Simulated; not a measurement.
# DyC2Ni, r2SCAN: a self-consistent calculation at fixed positions

Program: an electronic-structure code (development build), plane waves with its own PAW datasets. The cell matches entry 1540777 of the Crystallography Open Database, at 1.006 times its volume per atom.

## Input

Lengths are in Å, energies in eV and positions fractional. Keys for the starting density, mixing and convergence are left out.

```yaml
crystal:
  lattice:
    - [-3.55925174, 0.0, 0.0]
    - [0.0, -2.24958337, 3.01514315]
    - [0.0, 2.24958337, 3.01514315]
  atoms:
    - { symbol: Dy, position: [0.0, 0.0, 0.0] }
    - { symbol: C, position: [0.5, 0.145, 0.453] }
    - { symbol: C, position: [0.5, 0.453, 0.145] }
    - { symbol: Ni, position: [0.5, 0.622, 0.622] }
kpoints:
  mp_grid: { grid: [5, 5, 5], shift: [0.0, 0.0, 0.0] }
magnetization:
  spin_polarized: false
scf:
  occupations: { method: fermi_dirac }
  lower_state_search: standard
hamiltonian:
  pseudopotentials: { kind: paw }
  xc: r2scan
basis:
  ecutwfc: 500
```

## Result

- Free energy: -16963.5899 eV per cell, -4240.8975 eV per atom (its zero depends on the PAW datasets)
- Energy extrapolated to zero smearing: -16963.4305 eV per cell
- Valence electrons: 46
- k-points at the start of the run: 27
- Spin: not polarised

Electrons near each atom are the smooth valence density's integral over a sphere (radii in Å: Dy 1.40, C 1.06, Ni 1.38). The spheres may overlap, only waves up to 11 Å⁻¹ are summed, and the values aren't ionic charges.

| Atom | Electrons |
|---|---|
| Dy 1 | 17.92 |
| C 2 | 4.24 |
| C 3 | 4.24 |
| Ni 4 | 18.51 |

Long-wave Fourier components of the smooth valence density, as its integral over the cell times exp(-iG·r), in electrons:

| h k l | d, Å | Re | Im |
|---|---|---|---|
| 0 0 1 | 3.606 | 2.66 | 7.28 |
| 0 1 0 | 3.606 | 2.66 | 7.28 |
| 1 0 0 | 3.559 | -6.02 | 0.00 |
| 0 1 1 | 3.015 | 9.26 | -11.0 |
| 1 0 1 | 2.533 | 20.6 | -6.57 |
| 1 0 -1 | 2.533 | 20.6 | 6.57 |
| 1 1 0 | 2.533 | 20.6 | -6.57 |
| 1 -1 0 | 2.533 | 20.6 | 6.57 |
| 1 1 1 | 2.301 | 12.3 | 9.75 |
| 1 -1 -1 | 2.301 | 12.3 | -9.75 |
| 0 1 -1 | 2.250 | 20.1 | 0.00 |
| 1 1 -1 | 1.902 | -1.11 | 0.00 |
| 1 -1 1 | 1.902 | -1.11 | 0.00 |
| 0 1 2 | 1.835 | 15.0 | 7.91 |

This state isn't known to be the ground state.
